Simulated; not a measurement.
# I2Zn2O8H2, r2SCAN: a self-consistent calculation at fixed positions

Program: an electronic-structure code (development build), plane waves with its own PAW datasets. The cell is a slab in vacuum. It was generated, and needn't be a real material.

## Input

Lengths are in Å, energies in eV and positions fractional. Keys for the starting density, mixing and convergence are left out.

```yaml
crystal:
  lattice:
    - [4.574849, 0.0, 0.0]
    - [-0.061358, -6.206305, 0.0]
    - [0.0, 0.0, 17.862728]
  atoms:
    - { symbol: I, position: [0.914405, 0.646744, 0.166664] }
    - { symbol: I, position: [0.44105, 0.162475, 0.23241] }
    - { symbol: Zn, position: [0.408991, 0.898384, 0.042464] }
    - { symbol: Zn, position: [0.404137, 0.399243, 0.044722] }
    - { symbol: O, position: [0.70906, 0.655312, 0.080262] }
    - { symbol: O, position: [0.688214, 0.131656, 0.007884] }
    - { symbol: O, position: [0.141054, 0.421794, 0.139203] }
    - { symbol: O, position: [0.648668, 0.942792, 0.257719] }
    - { symbol: O, position: [0.682997, 0.408304, 0.140343] }
    - { symbol: O, position: [0.204574, 0.94574, 0.2563] }
    - { symbol: O, position: [0.23933, 0.150905, 0.094745] }
    - { symbol: O, position: [0.759224, 0.655605, 0.290206] }
    - { symbol: H, position: [0.130732, 0.140526, 0.149614] }
    - { symbol: H, position: [0.636081, 0.632491, 0.249732] }
kpoints:
  mp_grid: { grid: [4, 3, 1], shift: [0.5, 0.0, 0.0] }
magnetization:
  spin_polarized: false
scf:
  occupations: { method: fermi_dirac }
  lower_state_search: "off"
hamiltonian:
  pseudopotentials: { kind: paw }
  xc: r2scan
basis:
  ecutwfc: 500
```

## Result

- Free energy: -26259.4199 eV per cell, -1875.6728 eV per atom (its zero depends on the PAW datasets)
- Energy extrapolated to zero smearing: -26259.3256 eV per cell
- Valence electrons: 108
- k-points at the start of the run: 6
- Spin: not polarised

Electrons near each atom are the smooth valence density's integral over a sphere (radii in Å: I 1.40, Zn 1.40, O 0.95, H 0.66). The spheres may overlap, only waves up to 11 Å⁻¹ are summed, and the values aren't ionic charges.

| Atom | Electrons |
|---|---|
| I 1 | 16.03 |
| I 2 | 16.04 |
| Zn 3 | 11.21 |
| Zn 4 | 11.33 |
| O 5 | 5.80 |
| O 6 | 5.44 |
| O 7 | 5.82 |
| O 8 | 5.77 |
| O 9 | 5.75 |
| O 10 | 5.72 |
| O 11 | 5.76 |
| O 12 | 5.74 |
| H 13 | 0.81 |
| H 14 | 1.24 |

Long-wave Fourier components of the smooth valence density, as its integral over the cell times exp(-iG·r), in electrons:

| h k l | d, Å | Re | Im |
|---|---|---|---|
| 0 0 1 | 17.863 | 55.1 | -72.4 |
| 0 0 2 | 8.931 | -12.7 | -48.0 |
| 0 1 0 | 6.206 | 0.70 | -2.27 |
| 0 0 3 | 5.954 | -4.84 | -3.73 |
| 0 1 1 | 5.862 | -3.75 | -5.36 |
| 0 1 -1 | 5.862 | -6.26 | -4.85 |
| 0 1 2 | 5.097 | -7.43 | 8.68 |
| 0 1 -2 | 5.097 | -2.08 | -17.7 |
| 1 0 0 | 4.575 | -20.6 | 1.35 |
| 0 0 4 | 4.466 | 16.7 | -12.7 |
| 1 0 1 | 4.432 | -10.6 | 4.20 |
| 1 0 -1 | 4.432 | -16.3 | -11.4 |
| 0 1 3 | 4.297 | 14.8 | 16.9 |
| 0 1 -3 | 4.297 | 15.5 | -17.6 |

This state isn't known to be the ground state.
